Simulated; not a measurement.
# SrF2, PBE: a self-consistent calculation at fixed positions

Program: an electronic-structure code (development build), plane waves with its own PAW datasets. The cell matches entry 9016413 of the Crystallography Open Database, at 1.018 times its volume per atom.

## Input

Lengths are in Å, energies in eV and positions fractional. Keys for the starting density, mixing and convergence are left out.

```yaml
crystal:
  lattice:
    - [0.0, 2.873539, 2.873539]
    - [2.873539, 0.0, 2.873539]
    - [2.873539, 2.873539, 0.0]
  atoms:
    - { symbol: Sr, position: [0.0, 0.0, 0.0] }
    - { symbol: F, position: [0.25, 0.25, 0.25] }
    - { symbol: F, position: [0.75, 0.75, 0.75] }
kpoints:
  mp_grid: { grid: [5, 5, 5], shift: [0.0, 0.0, 0.0] }
magnetization:
  spin_polarized: false
scf:
  occupations: { method: tetrahedron }
  lower_state_search: "off"
hamiltonian:
  pseudopotentials: { kind: paw }
  xc: pbe
basis:
  ecutwfc: 420
```

## Result

- Free energy: -5167.1678 eV per cell, -1722.3893 eV per atom (its zero depends on the PAW datasets)
- Valence electrons: 24
- k-points at the start of the run: 10
- Spin: not polarised

Electrons near each atom are the smooth valence density's integral over a sphere (radii in Å: Sr 1.40, F 0.96). The spheres may overlap, only waves up to 11 Å⁻¹ are summed, and the values aren't ionic charges.

| Atom | Electrons |
|---|---|
| Sr 1 | 8.08 |
| F 2 | 6.73 |
| F 3 | 6.73 |

Long-wave Fourier components of the smooth valence density, as its integral over the cell times exp(-iG·r), in electrons:

| h k l | d, Å | Re | Im |
|---|---|---|---|
| 0 0 1 | 3.318 | 5.26 | 0.00 |
| 0 1 0 | 3.318 | 5.26 | 0.00 |
| 1 0 0 | 3.318 | 5.26 | 0.00 |
| 1 1 1 | 3.318 | 5.26 | 0.00 |
| 0 1 1 | 2.873 | -6.43 | 0.00 |
| 1 0 1 | 2.873 | -6.43 | 0.00 |
| 1 1 0 | 2.873 | -6.43 | 0.00 |
| 0 1 -1 | 2.032 | 10.6 | 0.00 |
| 1 0 -1 | 2.032 | 10.6 | 0.00 |
| 1 1 2 | 2.032 | 10.6 | 0.00 |
| 1 2 1 | 2.032 | 10.6 | 0.00 |
| 1 -1 0 | 2.032 | 10.6 | 0.00 |
| 2 1 1 | 2.032 | 10.6 | 0.00 |
| 1 1 -1 | 1.733 | 1.50 | 0.00 |

This state isn't known to be the ground state.
